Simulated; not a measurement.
# N8C4Hg4, a composed functional: a self-consistent calculation at fixed positions

Program: an electronic-structure code (development build), plane waves with its own PAW datasets. The cell is a known structure type with other elements put in, at an estimated volume. It was generated, and needn't be a real material.

## Input

Lengths are in Å, energies in eV and positions fractional. Keys for the starting density, mixing and convergence are left out.

```yaml
crystal:
  lattice:
    - [5.371629, 0.0, 0.0]
    - [0.0, 11.348811, 0.0]
    - [0.0, 0.0, 3.740697]
  atoms:
    - { symbol: "N", position: [0.43, 0.144, 0.475] }
    - { symbol: "N", position: [0.57, 0.856, 0.975] }
    - { symbol: "N", position: [0.07, 0.644, 0.975] }
    - { symbol: "N", position: [0.93, 0.356, 0.475] }
    - { symbol: C, position: [0.62, 0.102, 0.46] }
    - { symbol: C, position: [0.38, 0.898, 0.96] }
    - { symbol: C, position: [0.88, 0.602, 0.96] }
    - { symbol: C, position: [0.12, 0.398, 0.46] }
    - { symbol: Hg, position: [0.1071, 0.1359, 0.0] }
    - { symbol: Hg, position: [0.8929, 0.8641, 0.5] }
    - { symbol: Hg, position: [0.3929, 0.6359, 0.5] }
    - { symbol: Hg, position: [0.6071, 0.3641, 0.0] }
    - { symbol: "N", position: [0.826, 0.059, 0.45] }
    - { symbol: "N", position: [0.174, 0.941, 0.95] }
    - { symbol: "N", position: [0.674, 0.559, 0.95] }
    - { symbol: "N", position: [0.326, 0.441, 0.45] }
kpoints:
  mp_grid: { grid: [4, 2, 5], shift: [0.0, 0.5, 0.0] }
magnetization:
  spin_polarized: false
scf:
  occupations: { method: fermi_dirac }
  lower_state_search: "off"
hamiltonian:
  pseudopotentials: { kind: paw }
  xc: { exchange: { b88: 0.84, rpw86: 0.16 }, correlation: vwn5 }
basis:
  ecutwfc: 420
```

## Result

- Free energy: -59982.2998 eV per cell, -3748.8937 eV per atom (its zero depends on the PAW datasets)
- Energy extrapolated to zero smearing: -59982.2461 eV per cell
- Valence electrons: 136
- k-points at the start of the run: 9
- Spin: not polarised

Electrons near each atom are the smooth valence density's integral over a sphere (radii in Å: N 1.02, C 1.06, Hg 1.40). The spheres may overlap, only waves up to 11 Å⁻¹ are summed, and the values aren't ionic charges.

| Atom | Electrons |
|---|---|
| N 1 | 5.48 |
| N 2 | 5.48 |
| N 3 | 5.48 |
| N 4 | 5.48 |
| C 5 | 5.71 |
| C 6 | 5.71 |
| C 7 | 5.71 |
| C 8 | 5.71 |
| Hg 9 | 18.40 |
| Hg 10 | 18.40 |
| Hg 11 | 18.40 |
| Hg 12 | 18.40 |
| N 13 | 5.36 |
| N 14 | 5.36 |
| N 15 | 5.36 |
| N 16 | 5.36 |

Long-wave Fourier components of the smooth valence density, as the integral over the cell of the density times exp(-iG·r), in electrons:

| h k l | d, Å | Re | Im |
|---|---|---|---|
| 0 2 0 | 5.674 | 3.49 | 0.00 |
| 1 1 0 | 4.855 | 24.2 | 0.00 |
| 1 -1 0 | 4.855 | 24.2 | 0.00 |
| 1 2 0 | 3.901 | -26.7 | 0.00 |
| 1 -2 0 | 3.901 | 26.7 | 0.00 |
| 0 1 1 | 3.553 | -5.15 | -19.0 |
| 0 1 -1 | 3.553 | 5.15 | -19.0 |
| 1 3 0 | 3.093 | -16.6 | 0.00 |
| 1 -3 0 | 3.093 | -16.6 | 0.00 |
| 1 1 1 | 2.963 | 4.12 | -32.0 |
| 1 1 -1 | 2.963 | -4.12 | -32.0 |
| 1 -1 1 | 2.963 | 4.12 | -32.0 |
| 1 -1 -1 | 2.963 | -4.12 | -32.0 |
| 0 4 0 | 2.837 | -63.4 | 0.00 |

This state isn't known to be the ground state.
